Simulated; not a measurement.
# Cd6Lu2, PBE: a self-consistent calculation at fixed positions

Program: an electronic-structure code (development build), plane waves with its own PAW datasets. The cell matches entry 1524111 of the Crystallography Open Database, at 1.007 times its volume per atom.

## Input

Lengths are in Å, energies in eV and positions fractional. Keys for the starting density, mixing and convergence are left out.

```yaml
crystal:
  lattice:
    - [3.578705, 5.271322, 0.0]
    - [3.578705, -5.271322, 0.0]
    - [0.0, 0.0, -4.782634]
  atoms:
    - { symbol: Cd, position: [0.3079, 0.1179, 0.75] }
    - { symbol: Cd, position: [0.6921, 0.8821, 0.25] }
    - { symbol: Cd, position: [0.1179, 0.3079, 0.25] }
    - { symbol: Cd, position: [0.8821, 0.6921, 0.75] }
    - { symbol: Lu, position: [0.3679, 0.6321, 0.75] }
    - { symbol: Lu, position: [0.6321, 0.3679, 0.25] }
    - { symbol: Cd, position: [0.8249, 0.1751, 0.75] }
    - { symbol: Cd, position: [0.1751, 0.8249, 0.25] }
kpoints:
  mp_grid: { grid: [3, 3, 4], shift: [0.5, 0.5, 0.0] }
magnetization:
  spin_polarized: false
scf:
  occupations: { method: fermi_dirac }
  lower_state_search: "off"
hamiltonian:
  pseudopotentials: { kind: paw }
  xc: pbe
basis:
  ecutwfc: 420
```

## Result

- Free energy: -78993.4099 eV per cell, -9874.1762 eV per atom (its zero depends on the PAW datasets)
- Energy extrapolated to zero smearing: -78993.3543 eV per cell
- Valence electrons: 170
- k-points at the start of the run: 12
- Spin: not polarised

Electrons near each atom are the smooth valence density's integral over a sphere (radii in Å: Cd 1.40, Lu 1.40). The spheres may overlap, only waves up to 11 Å⁻¹ are summed, and the values aren't ionic charges.

| Atom | Electrons |
|---|---|
| Cd 1 | 18.82 |
| Cd 2 | 18.82 |
| Cd 3 | 18.82 |
| Cd 4 | 18.82 |
| Lu 5 | 22.79 |
| Lu 6 | 22.79 |
| Cd 7 | 18.80 |
| Cd 8 | 18.80 |

Long-wave Fourier components of the smooth valence density, as its integral over the cell times exp(-iG·r), in electrons:

| h k l | d, Å | Re | Im |
|---|---|---|---|
| 0 1 0 | 5.922 | -0.21 | 0.00 |
| 1 0 0 | 5.922 | -0.21 | 0.00 |
| 1 -1 0 | 5.271 | 1.29 | 0.00 |
| 0 1 1 | 3.721 | -8.92 | 0.00 |
| 0 1 -1 | 3.721 | 8.92 | 0.00 |
| 1 0 1 | 3.721 | 8.92 | 0.00 |
| 1 0 -1 | 3.721 | -8.92 | 0.00 |
| 1 1 0 | 3.579 | 14.0 | 0.00 |
| 1 -1 1 | 3.542 | -5.84 | 0.00 |
| 1 -1 -1 | 3.542 | 5.84 | 0.00 |
| 1 -2 0 | 3.155 | -2.37 | 0.00 |
| 2 -1 0 | 3.155 | -2.37 | 0.00 |
| 0 2 0 | 2.961 | -36.3 | 0.00 |
| 2 0 0 | 2.961 | -36.3 | 0.00 |

This state isn't known to be the ground state.
